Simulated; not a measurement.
# As2ZnBr4, LDA: a self-consistent calculation at fixed positions

Program: an electronic-structure code (development build), plane waves with its own PAW datasets. The cell is a known structure type with other elements put in, then strained and with its atoms displaced. It was generated, and needn't be a real material.

## Input

Lengths are in Å, energies in eV and positions fractional. Keys for the starting density, mixing and convergence are left out.

```yaml
crystal:
  lattice:
    - [0.036888, 5.949319, 0.064468]
    - [6.142151, 0.036888, 0.034469]
    - [3.055062, 2.928656, -6.011983]
  atoms:
    - { symbol: As, position: [0.492181, 0.507918, 0.999148] }
    - { symbol: As, position: [0.744192, 0.247006, 0.500238] }
    - { symbol: Zn, position: [0.00453, 0.000222, 0.99666] }
    - { symbol: Br, position: [0.378169, 0.373459, 0.751658] }
    - { symbol: Br, position: [0.622508, 0.136912, 0.24917] }
    - { symbol: Br, position: [0.875465, 0.875296, 0.748023] }
    - { symbol: Br, position: [0.132986, 0.630703, 0.242564] }
kpoints:
  mp_grid: { grid: [4, 3, 3], shift: [0.5, 0.0, 0.5] }
magnetization:
  spin_polarized: false
scf:
  occupations: { method: fermi_dirac, width: 0.0895 }
  lower_state_search: "off"
hamiltonian:
  pseudopotentials: { kind: paw }
  xc: lda
basis:
  ecutwfc: 420
```

## Result

- Free energy: -23566.3722 eV per cell, -3366.6246 eV per atom (its zero depends on the PAW datasets)
- Energy extrapolated to zero smearing: -23566.2989 eV per cell
- Valence electrons: 70
- k-points at the start of the run: 18
- Spin: not polarised

Electrons near each atom are the smooth valence density's integral over a sphere (radii in Å: As 1.40, Zn 1.40, Br 1.40). The spheres may overlap, only waves up to 11 Å⁻¹ are summed, and the values aren't ionic charges.

| Atom | Electrons |
|---|---|
| As 1 | 13.81 |
| As 2 | 13.78 |
| Zn 3 | 11.02 |
| Br 4 | 6.05 |
| Br 5 | 6.04 |
| Br 6 | 6.04 |
| Br 7 | 6.05 |

Long-wave Fourier components of the smooth valence density, as its integral over the cell times exp(-iG·r), in electrons:

| h k l | d, Å | Re | Im |
|---|---|---|---|
| 0 0 1 | 6.060 | 11.0 | 0.32 |
| 0 1 0 | 5.503 | -2.28 | -12.5 |
| 0 1 1 | 5.454 | -3.02 | 14.0 |
| 1 0 0 | 5.385 | -3.20 | 11.7 |
| 1 0 1 | 5.295 | -2.18 | -13.7 |
| 1 1 1 | 4.298 | 9.78 | -1.04 |
| 1 -1 0 | 4.247 | 9.71 | 0.24 |
| 1 1 0 | 3.545 | 31.6 | 14.9 |
| 1 -1 -1 | 3.490 | 30.7 | -13.5 |
| 1 1 2 | 3.468 | 30.5 | -13.3 |
| 1 -1 1 | 3.466 | 30.3 | 15.4 |
| 0 1 -1 | 3.393 | -2.09 | 11.0 |
| 1 0 -1 | 3.376 | -1.15 | -11.8 |
| 0 1 2 | 3.358 | -1.26 | -9.69 |

This state isn't known to be the ground state.
